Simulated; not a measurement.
# Li3SBi2, r2SCAN: a self-consistent calculation at fixed positions

Program: an electronic-structure code (development build), plane waves with its own PAW datasets. The cell is a known structure type with other elements put in, at an estimated volume. It was generated, and needn't be a real material.

## Input

Lengths are in Å, energies in eV and positions fractional. Keys for the starting density, mixing and convergence are left out.

```yaml
crystal:
  lattice:
    - [2.280294, 3.94958, 0.0]
    - [-2.280294, 3.94958, 0.0]
    - [0.0, 0.0, 7.236706]
  atoms:
    - { symbol: Li, position: [0.3333, 0.3334, 0.648] }
    - { symbol: Li, position: [0.6667, 0.6666, 0.352] }
    - { symbol: Li, position: [0.0, 0.0, 0.5] }
    - { symbol: S, position: [0.0, 0.0, 0.0] }
    - { symbol: Bi, position: [0.3333, 0.3334, 0.24792] }
    - { symbol: Bi, position: [0.6667, 0.6666, 0.75208] }
kpoints:
  mp_grid: { grid: [5, 5, 3], shift: [0.0, 0.0, 0.0] }
magnetization:
  spin_polarized: false
scf:
  occupations: { method: fermi_dirac }
  lower_state_search: "off"
hamiltonian:
  pseudopotentials: { kind: paw }
  xc: r2scan
basis:
  ecutwfc: 500
```

## Result

- Free energy: -26343.6706 eV per cell, -4390.6118 eV per atom (its zero depends on the PAW datasets)
- Energy extrapolated to zero smearing: -26343.6220 eV per cell
- Valence electrons: 45
- k-points at the start of the run: 24
- Spin: not polarised

Electrons near each atom are the smooth valence density's integral over a sphere (radii in Å: Li 1.40, S 1.32, Bi 1.40). The spheres may overlap, only waves up to 11 Å⁻¹ are summed, and the values aren't ionic charges.

| Atom | Electrons |
|---|---|
| Li 1 | 2.80 |
| Li 2 | 2.80 |
| Li 3 | 2.57 |
| S 4 | 4.98 |
| Bi 5 | 12.83 |
| Bi 6 | 12.83 |

Long-wave Fourier components of the smooth valence density, as its integral over the cell times exp(-iG·r), in electrons:

| h k l | d, Å | Re | Im |
|---|---|---|---|
| 0 0 1 | 7.237 | -0.27 | 0.00 |
| 0 1 0 | 3.950 | -6.37 | 0.00 |
| 1 0 0 | 3.950 | -6.36 | 0.00 |
| 1 1 0 | 3.950 | -6.36 | 0.00 |
| 0 0 2 | 3.618 | -14.5 | 0.00 |
| 0 1 1 | 3.467 | -10.6 | 0.00 |
| 0 1 -1 | 3.467 | 15.4 | 0.00 |
| 1 0 1 | 3.467 | -10.6 | 0.00 |
| 1 0 -1 | 3.467 | 15.4 | 0.00 |
| 1 1 1 | 3.467 | 15.4 | 0.00 |
| 1 1 -1 | 3.467 | -10.6 | 0.00 |
| 0 1 2 | 2.668 | 7.88 | 0.00 |
| 0 1 -2 | 2.668 | 14.2 | 0.00 |
| 1 0 2 | 2.668 | 7.87 | 0.00 |

This state isn't known to be the ground state.
